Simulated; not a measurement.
# HfCo2, a composed functional: a self-consistent calculation at fixed positions

Program: an electronic-structure code (development build), plane waves with its own PAW datasets. The cell is a slab in vacuum. It was generated, and needn't be a real material.

## Input

Lengths are in Å, energies in eV and positions fractional. Keys for the starting density, mixing and convergence are left out.

```yaml
crystal:
  lattice:
    - [3.971696, 0.0, 0.0]
    - [-1.989096, 3.433134, 0.0]
    - [0.0, 0.0, 18.7522761]
  atoms:
    - { symbol: Hf, position: [0.135718, 0.840784, 0.50193366], spin: 0.0 }
    - { symbol: Co, position: [0.481783, 0.500264, 0.54672169], spin: 3.0 }
    - { symbol: Co, position: [0.848579, 0.198165, 0.45327831], spin: 3.0 }
kpoints:
  mp_grid: { grid: [5, 5, 1], shift: [0.5, 0.0, 0.0] }
magnetization:
  spin_polarized: true
scf:
  occupations: { method: fermi_dirac, width: 0.0103 }
hamiltonian:
  pseudopotentials: { kind: paw }
  xc: { exchange: { slater: 0.45, rpbe: 0.55 }, correlation: lyp }
efield:
  axis: 3
  dipole_correction: true
basis:
  ecutwfc: 420
```

## Result

- Free energy: -25739.6080 eV per cell, -8579.8693 eV per atom (its zero depends on the PAW datasets)
- Energy extrapolated to zero smearing: -25739.6080 eV per cell
- Valence electrons: 60
- k-points at the start of the run: 13
- Spin: collinear
- Total spin moment of the cell: about 0.0 μB

Electrons near each atom are the smooth valence density's integral over a sphere (radii in Å: Hf 1.40, Co 1.39). The spheres may overlap, only waves up to 11 Å⁻¹ are summed, and the values aren't ionic charges. The spin moments are the program's own, from other spheres that don't overlap.

| Atom | Electrons | Spin moment, μB |
|---|---|---|
| Hf 1 | 24.39 | 0.00 |
| Co 2 | 16.65 | -0.15 |
| Co 3 | 16.61 | 0.17 |

Long-wave Fourier components of the smooth valence density, as its integral over the cell times exp(-iG·r), in electrons:

| h k l | d, Å | Re | Im |
|---|---|---|---|
| 0 0 1 | 18.752 | -57.9 | 0.31 |
| 0 0 2 | 9.376 | 52.1 | -0.60 |
| 0 0 3 | 6.251 | -43.4 | 0.85 |
| 0 0 4 | 4.688 | 33.3 | -1.05 |
| 0 0 5 | 3.751 | -22.9 | 1.20 |
| 1 -1 0 | 3.439 | 0.24 | -5.65 |
| 1 0 0 | 3.437 | 6.86 | -4.78 |
| 0 1 0 | 3.433 | 1.02 | 3.14 |
| 1 -1 1 | 3.383 | 2.83 | 12.0 |
| 1 -1 -1 | 3.383 | -2.88 | 0.16 |
| 1 0 1 | 3.380 | -3.33 | -0.72 |
| 1 0 -1 | 3.380 | -10.7 | 10.9 |
| 0 1 1 | 3.377 | -5.16 | -8.49 |
| 0 1 -1 | 3.377 | 2.42 | 1.27 |

This state isn't known to be the ground state.
